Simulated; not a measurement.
# SnP, PBE: a self-consistent calculation at fixed positions

Program: an electronic-structure code (development build), plane waves with its own PAW datasets. The cell is a known structure type with other elements put in, then strained and with its atoms displaced. It was generated, and needn't be a real material.

## Input

Lengths are in Å, energies in eV and positions fractional. Keys for the starting density, mixing and convergence are left out.

```yaml
crystal:
  lattice:
    - [0.00086, 2.980604, 2.968927]
    - [3.008592, -0.016123, 2.98591]
    - [2.980268, 2.969264, 0.0122]
  atoms:
    - { symbol: Sn, position: [0.104275, 0.003588, 0.867889] }
    - { symbol: P, position: [0.299866, 0.25648, 0.227549] }
kpoints:
  mp_grid: { grid: [5, 5, 5], shift: [0.5, 0.5, 0.5] }
magnetization:
  spin_polarized: false
scf:
  occupations: { method: gaussian, width: 0.0144 }
  lower_state_search: "off"
hamiltonian:
  pseudopotentials: { kind: paw }
  xc: pbe
basis:
  ecutwfc: 420
```

## Result

- Free energy: -6778.6514 eV per cell, -3389.3257 eV per atom (its zero depends on the PAW datasets)
- Energy extrapolated to zero smearing: -6778.6514 eV per cell
- Valence electrons: 19
- k-points at the start of the run: 63
- Spin: not polarised

Electrons near each atom are the smooth valence density's integral over a sphere (radii in Å: Sn 1.40, P 1.39). The spheres may overlap, only waves up to 11 Å⁻¹ are summed, and the values aren't ionic charges.

| Atom | Electrons |
|---|---|
| Sn 1 | 12.41 |
| P 2 | 4.67 |

Long-wave Fourier components of the smooth valence density, as its integral over the cell times exp(-iG·r), in electrons:

| h k l | d, Å | Re | Im |
|---|---|---|---|
| 0 1 0 | 3.468 | 9.01 | -2.59 |
| 1 1 1 | 3.443 | 9.44 | 3.64 |
| 1 0 0 | 3.442 | 6.46 | -7.71 |
| 0 0 1 | 3.424 | 6.35 | 4.32 |
| 0 1 1 | 2.994 | 3.85 | 5.71 |
| 1 0 1 | 2.983 | 6.24 | 1.72 |
| 1 1 0 | 2.971 | 4.64 | -4.48 |
| 1 -1 0 | 2.123 | 5.02 | -3.48 |
| 1 2 1 | 2.119 | 6.09 | 0.62 |
| 0 1 -1 | 2.107 | 4.13 | -4.25 |
| 2 1 1 | 2.103 | 5.32 | -2.93 |
| 1 1 2 | 2.103 | 3.54 | 4.59 |
| 1 0 -1 | 2.099 | 0.90 | -5.73 |
| 0 2 1 | 1.813 | 3.21 | 3.28 |

This state isn't known to be the ground state.
